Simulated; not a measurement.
# HgAg2I4, PBE: a self-consistent calculation at fixed positions

Program: an electronic-structure code (development build), plane waves with its own PAW datasets. The cell is disordered. It was generated, and needn't be a real material.

## Input

Lengths are in Å, energies in eV and positions fractional. Keys for the starting density, mixing and convergence are left out.

```yaml
crystal:
  lattice:
    - [7.922494, -0.407063, 0.703645]
    - [0.698687, 5.195456, 0.924114]
    - [0.248353, 0.529791, 6.936097]
  atoms:
    - { symbol: Hg, position: [0.770619, 0.082187, 0.097527] }
    - { symbol: Ag, position: [0.323574, 0.082808, 0.639055] }
    - { symbol: I, position: [0.328894, 0.854023, 0.232931] }
    - { symbol: I, position: [0.99526, 0.658698, 0.760926] }
    - { symbol: I, position: [0.055124, 0.380782, 0.271891] }
    - { symbol: I, position: [0.674112, 0.57516, 0.488448] }
    - { symbol: Ag, position: [0.420218, 0.456831, 0.932356] }
kpoints:
  mp_grid: { grid: [3, 4, 3], shift: [0.5, 0.0, 0.5] }
magnetization:
  spin_polarized: false
scf:
  occupations: { method: fermi_dirac }
  lower_state_search: "off"
hamiltonian:
  pseudopotentials: { kind: paw }
  xc: pbe
basis:
  ecutwfc: 420
```

## Result

- Free energy: -59043.8757 eV per cell, -8434.8394 eV per atom (its zero depends on the PAW datasets)
- Energy extrapolated to zero smearing: -59043.7704 eV per cell
- Valence electrons: 126
- k-points at the start of the run: 19
- Spin: not polarised

Electrons near each atom are the smooth valence density's integral over a sphere (radii in Å: Hg 1.40, Ag 1.40, I 1.40). The spheres may overlap, only waves up to 11 Å⁻¹ are summed, and the values aren't ionic charges.

| Atom | Electrons |
|---|---|
| Hg 1 | 18.42 |
| Ag 2 | 17.69 |
| I 3 | 14.95 |
| I 4 | 14.95 |
| I 5 | 14.95 |
| I 6 | 14.94 |
| Ag 7 | 17.71 |

Long-wave Fourier components of the smooth valence density, as its integral over the cell times exp(-iG·r), in electrons:

| h k l | d, Å | Re | Im |
|---|---|---|---|
| 1 0 0 | 7.888 | -5.31 | -10.7 |
| 0 0 1 | 6.703 | 4.92 | -5.90 |
| 1 0 1 | 5.378 | 5.87 | -1.77 |
| 0 1 0 | 5.139 | -8.61 | -1.12 |
| 1 0 -1 | 4.875 | -9.24 | 7.46 |
| 0 1 1 | 4.663 | -3.64 | -17.0 |
| 1 1 0 | 4.448 | -6.22 | -4.40 |
| 1 1 1 | 4.267 | 8.54 | 26.9 |
| 1 -1 0 | 4.177 | -4.84 | -6.23 |
| 2 0 0 | 3.944 | -7.55 | 21.1 |
| 1 -1 -1 | 3.802 | -38.9 | 8.03 |
| 0 1 -1 | 3.670 | 6.93 | 0.29 |
| 2 0 1 | 3.557 | -3.81 | 32.0 |
| 0 0 2 | 3.352 | -10.2 | -12.3 |

This state isn't known to be the ground state.
